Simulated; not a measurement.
# Ca4Au4Pb2, PBE: a self-consistent calculation at fixed positions

Program: an electronic-structure code (development build), plane waves with its own PAW datasets. The cell is a slab in vacuum. It was generated, and needn't be a real material.

## Input

Lengths are in Å, energies in eV and positions fractional. Keys for the starting density, mixing and convergence are left out.

```yaml
crystal:
  lattice:
    - [7.990455, 0.0, 0.0]
    - [9.2e-05, 8.100967, 0.0]
    - [0.0, 0.0, 15.636025]
  atoms:
    - { symbol: Ca, position: [0.178622, 0.67459, 0.071946] }
    - { symbol: Ca, position: [0.32038, 0.165583, 0.067135] }
    - { symbol: Ca, position: [0.832408, 0.324578, 0.057819] }
    - { symbol: Ca, position: [0.644018, 0.807029, 0.071133] }
    - { symbol: Au, position: [0.628352, 0.127849, 0.179435] }
    - { symbol: Au, position: [0.864416, 0.595753, 0.176375] }
    - { symbol: Au, position: [0.369791, 0.854846, 0.189892] }
    - { symbol: Au, position: [0.119567, 0.350598, 0.190193] }
    - { symbol: Pb, position: [0.032157, 0.007148, 0.206687] }
    - { symbol: Pb, position: [0.504174, 0.481126, 0.188712] }
kpoints:
  mp_grid: { grid: [3, 3, 1], shift: [0.5, 0.5, 0.0] }
magnetization:
  spin_polarized: false
scf:
  occupations: { method: fermi_dirac }
  lower_state_search: "off"
hamiltonian:
  pseudopotentials: { kind: paw }
  xc: pbe
basis:
  ecutwfc: 420
```

## Result

- Free energy: -83677.8440 eV per cell, -8367.7844 eV per atom (its zero depends on the PAW datasets)
- Energy extrapolated to zero smearing: -83677.6993 eV per cell
- Valence electrons: 144
- k-points at the start of the run: 5
- Spin: not polarised

Electrons near each atom are the smooth valence density's integral over a sphere (radii in Å: Ca 1.40, Au 1.40, Pb 1.40). The spheres may overlap, only waves up to 11 Å⁻¹ are summed, and the values aren't ionic charges.

| Atom | Electrons |
|---|---|
| Ca 1 | 8.38 |
| Ca 2 | 8.37 |
| Ca 3 | 8.37 |
| Ca 4 | 8.39 |
| Au 5 | 17.76 |
| Au 6 | 17.79 |
| Au 7 | 17.79 |
| Au 8 | 17.78 |
| Pb 9 | 11.93 |
| Pb 10 | 11.95 |

Long-wave Fourier components of the smooth valence density, as its integral over the cell times exp(-iG·r), in electrons:

| h k l | d, Å | Re | Im |
|---|---|---|---|
| 0 0 1 | 15.636 | 74.0 | -110 |
| 0 1 0 | 8.101 | -2.33 | -4.40 |
| 1 0 0 | 7.990 | -1.10 | -2.45 |
| 0 0 2 | 7.818 | -43.9 | -93.8 |
| 0 1 1 | 7.193 | -6.41 | -0.43 |
| 0 1 -1 | 7.193 | 0.77 | -2.62 |
| 1 0 1 | 7.115 | -4.83 | 0.97 |
| 1 0 -1 | 7.115 | 0.85 | 0.31 |
| 1 1 0 | 5.689 | -12.7 | -12.1 |
| 1 -1 0 | 5.689 | -17.5 | -1.01 |
| 0 1 2 | 5.625 | -3.00 | 6.43 |
| 0 1 -2 | 5.625 | 0.16 | -1.07 |
| 1 0 2 | 5.588 | -0.88 | 6.46 |
| 1 0 -2 | 5.588 | -2.24 | 0.71 |

This state isn't known to be the ground state.
